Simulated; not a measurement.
# La3Ni2N3B2, a composed functional: a self-consistent calculation at fixed positions

Program: an electronic-structure code (development build), plane waves with its own PAW datasets. The cell is strained, with displaced atoms. It was generated, and needn't be a real material.

## Input

Lengths are in Å, energies in eV and positions fractional. Keys for the starting density, mixing and convergence are left out.

```yaml
crystal:
  lattice:
    - [-0.004441, 3.698353, -0.064398]
    - [3.607874, -0.004441, 0.002802]
    - [1.793992, 2.024485, -10.161217]
  atoms:
    - { symbol: La, position: [0.333241, 0.383311, 0.28058] }
    - { symbol: La, position: [0.680264, 0.649461, 0.741309] }
    - { symbol: Ni, position: [0.286358, 0.736882, 0.508764] }
    - { symbol: Ni, position: [0.762318, 0.254556, 0.484548] }
    - { symbol: "N", position: [0.129441, 0.111228, 0.751032] }
    - { symbol: "N", position: [0.862005, 0.880757, 0.25897] }
    - { symbol: La, position: [0.019086, 0.988137, 0.002205] }
    - { symbol: "N", position: [0.47808, 0.510175, 0.009488] }
    - { symbol: B, position: [0.230062, 0.188088, 0.599245] }
    - { symbol: B, position: [0.780214, 0.778502, 0.383829] }
kpoints:
  mp_grid: { grid: [5, 5, 2], shift: [0.5, 0.5, 0.5] }
magnetization:
  spin_polarized: false
scf:
  occupations: { method: fermi_dirac }
  lower_state_search: "off"
hamiltonian:
  pseudopotentials: { kind: paw }
  xc: { exchange: r2scan, correlation: pbesol }
basis:
  ecutwfc: 500
```

## Result

- Free energy: -32006.3958 eV per cell, -3200.6396 eV per atom (its zero depends on the PAW datasets)
- Energy extrapolated to zero smearing: -32006.3371 eV per cell
- Valence electrons: 90
- k-points at the start of the run: 25
- Spin: not polarised

Electrons near each atom are the smooth valence density's integral over a sphere (radii in Å: La 1.40, Ni 1.38, N 1.02, B 1.15). The spheres may overlap, only waves up to 11 Å⁻¹ are summed, and the values aren't ionic charges.

| Atom | Electrons |
|---|---|
| La 1 | 8.44 |
| La 2 | 8.37 |
| Ni 3 | 18.31 |
| Ni 4 | 18.28 |
| N 5 | 5.06 |
| N 6 | 5.33 |
| La 7 | 8.31 |
| N 8 | 4.81 |
| B 9 | 3.38 |
| B 10 | 4.24 |

Long-wave Fourier components of the smooth valence density, as its integral over the cell times exp(-iG·r), in electrons:

| h k l | d, Å | Re | Im |
|---|---|---|---|
| 0 0 1 | 10.126 | -27.2 | -1.22 |
| 0 0 2 | 5.063 | 21.9 | 3.24 |
| 1 0 1 | 3.659 | 4.49 | -0.64 |
| 1 0 0 | 3.614 | 0.01 | -0.52 |
| 0 1 0 | 3.553 | -0.60 | 1.58 |
| 0 1 1 | 3.551 | 0.25 | 2.15 |
| 0 0 3 | 3.375 | -13.9 | -3.27 |
| 1 0 2 | 3.291 | -7.70 | -1.21 |
| 1 0 -1 | 3.196 | 1.33 | -1.15 |
| 0 1 -1 | 3.184 | 4.33 | -0.27 |
| 0 1 2 | 3.180 | 2.40 | -1.05 |
| 1 0 3 | 2.779 | 10.2 | -1.59 |
| 0 1 -2 | 2.696 | -4.53 | -0.06 |
| 0 1 3 | 2.692 | -3.21 | 0.54 |

This state isn't known to be the ground state.
